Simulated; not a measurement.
# AlCu2Mn, r2SCAN: a self-consistent calculation at fixed positions

Program: an electronic-structure code (development build), plane waves with its own PAW datasets. The cell matches entry 5910083 of the Crystallography Open Database, at 1.047 times its volume per atom.

## Input

Lengths are in Å, energies in eV and positions fractional. Keys for the starting density, mixing and convergence are left out.

```yaml
crystal:
  lattice:
    - [0.0, 3.020925, 3.020925]
    - [3.020925, 0.0, 3.020925]
    - [3.020925, 3.020925, 0.0]
  atoms:
    - { symbol: Al, position: [0.0, 0.0, 0.0] }
    - { symbol: Cu, position: [0.25, 0.25, 0.25] }
    - { symbol: Cu, position: [0.75, 0.75, 0.75] }
    - { symbol: Mn, position: [0.5, 0.5, 0.5] }
kpoints:
  mp_grid: { grid: [5, 5, 5], shift: [0.0, 0.0, 0.0] }
magnetization:
  spin_polarized: false
scf:
  occupations: { method: fermi_dirac, width: 0.0255 }
  lower_state_search: "off"
hamiltonian:
  pseudopotentials: { kind: paw }
  xc: r2scan
basis:
  ecutwfc: 500
```

## Result

- Free energy: -17705.2617 eV per cell, -4426.3154 eV per atom (its zero depends on the PAW datasets)
- Energy extrapolated to zero smearing: -17705.2514 eV per cell
- Valence electrons: 56
- k-points at the start of the run: 10
- Spin: not polarised

Electrons near each atom are the smooth valence density's integral over a sphere (radii in Å: Al 1.40, Cu 1.40, Mn 1.40). The spheres may overlap, only waves up to 11 Å⁻¹ are summed, and the values aren't ionic charges.

| Atom | Electrons |
|---|---|
| Al 1 | 2.21 |
| Cu 2 | 18.67 |
| Cu 3 | 18.67 |
| Mn 4 | 14.45 |

Long-wave Fourier components of the smooth valence density, as its integral over the cell times exp(-iG·r), in electrons:

| h k l | d, Å | Re | Im |
|---|---|---|---|
| 0 1 0 | 3.488 | -10.5 | 0.00 |
| 1 0 0 | 3.488 | -10.5 | 0.00 |
| 1 1 1 | 3.488 | -10.5 | 0.00 |
| 0 0 1 | 3.488 | -10.5 | 0.00 |
| 0 1 1 | 3.021 | -18.3 | 0.00 |
| 1 0 1 | 3.021 | -18.3 | 0.00 |
| 1 1 0 | 3.021 | -18.3 | 0.00 |
| 1 1 2 | 2.136 | 31.7 | 0.00 |
| 1 2 1 | 2.136 | 31.7 | 0.00 |
| 1 -1 0 | 2.136 | 31.7 | 0.00 |
| 2 1 1 | 2.136 | 31.7 | 0.00 |
| 0 1 -1 | 2.136 | 31.7 | 0.00 |
| 1 0 -1 | 2.136 | 31.7 | 0.00 |
| 2 2 1 | 1.822 | -6.95 | 0.00 |

This state isn't known to be the ground state.
